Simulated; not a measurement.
# O3Si2K2, BLYP: a self-consistent calculation at fixed positions

Program: an electronic-structure code (development build), plane waves with its own PAW datasets. The cell is a known structure type with other elements put in, at an estimated volume, with no exact symmetry. It was generated, and needn't be a real material.

## Input

Lengths are in Å, energies in eV and positions fractional. Keys for the starting density, mixing and convergence are left out.

```yaml
crystal:
  lattice:
    - [2.84072265, 1.70001233, 4.6427494]
    - [-2.91081872, 1.70143899, 4.68627262]
    - [-0.03381292, -3.28660091, 4.62284994]
  atoms:
    - { symbol: O, position: [0.999742, 0.994442, 0.509778] }
    - { symbol: O, position: [0.497718, 0.992933, 0.004119] }
    - { symbol: O, position: [0.98847, 0.499802, 0.999189] }
    - { symbol: Si, position: [0.236645, 0.246404, 0.237573] }
    - { symbol: Si, position: [0.750753, 0.764603, 0.750321] }
    - { symbol: K, position: [0.017064, 0.001201, 0.996505] }
    - { symbol: K, position: [0.488082, 0.495427, 0.513502] }
kpoints:
  mp_grid: { grid: [4, 4, 4], shift: [0.5, 0.0, 0.0] }
magnetization:
  spin_polarized: false
scf:
  occupations: { method: fermi_dirac }
  lower_state_search: "off"
hamiltonian:
  pseudopotentials: { kind: paw }
  xc: blyp
basis:
  ecutwfc: 420
```

## Result

- Free energy: -6077.4827 eV per cell, -868.2118 eV per atom (its zero depends on the PAW datasets)
- Energy extrapolated to zero smearing: -6077.4827 eV per cell
- Valence electrons: 44
- k-points at the start of the run: 32
- Spin: not polarised

Electrons near each atom are the smooth valence density's integral over a sphere (radii in Å: O 0.95, Si 1.40, K 1.40). The spheres may overlap, only waves up to 11 Å⁻¹ are summed, and the values aren't ionic charges.

| Atom | Electrons |
|---|---|
| O 1 | 5.64 |
| O 2 | 5.65 |
| O 3 | 5.66 |
| Si 4 | 3.32 |
| Si 5 | 3.41 |
| K 6 | 7.87 |
| K 7 | 7.87 |

Long-wave Fourier components of the smooth valence density, as its integral over the cell times exp(-iG·r), in electrons:

| h k l | d, Å | Re | Im |
|---|---|---|---|
| 0 1 0 | 4.724 | 5.69 | 0.19 |
| 1 0 0 | 4.684 | 5.57 | -0.90 |
| 0 0 1 | 4.671 | 5.60 | 0.95 |
| 1 1 1 | 4.650 | -16.8 | -1.24 |
| 1 1 0 | 4.089 | 3.71 | -0.59 |
| 0 1 1 | 4.063 | 3.75 | -0.07 |
| 1 0 1 | 4.014 | 3.75 | -0.10 |
| 1 2 1 | 2.886 | 6.86 | -0.27 |
| 0 1 -1 | 2.879 | 7.09 | 0.14 |
| 1 0 -1 | 2.878 | 7.01 | -0.03 |
| 1 -1 0 | 2.876 | 7.08 | -0.44 |
| 2 1 1 | 2.850 | 6.67 | -0.72 |
| 1 1 2 | 2.836 | 6.66 | -1.30 |
| 1 2 0 | 2.472 | 4.11 | -0.88 |

This state isn't known to be the ground state.
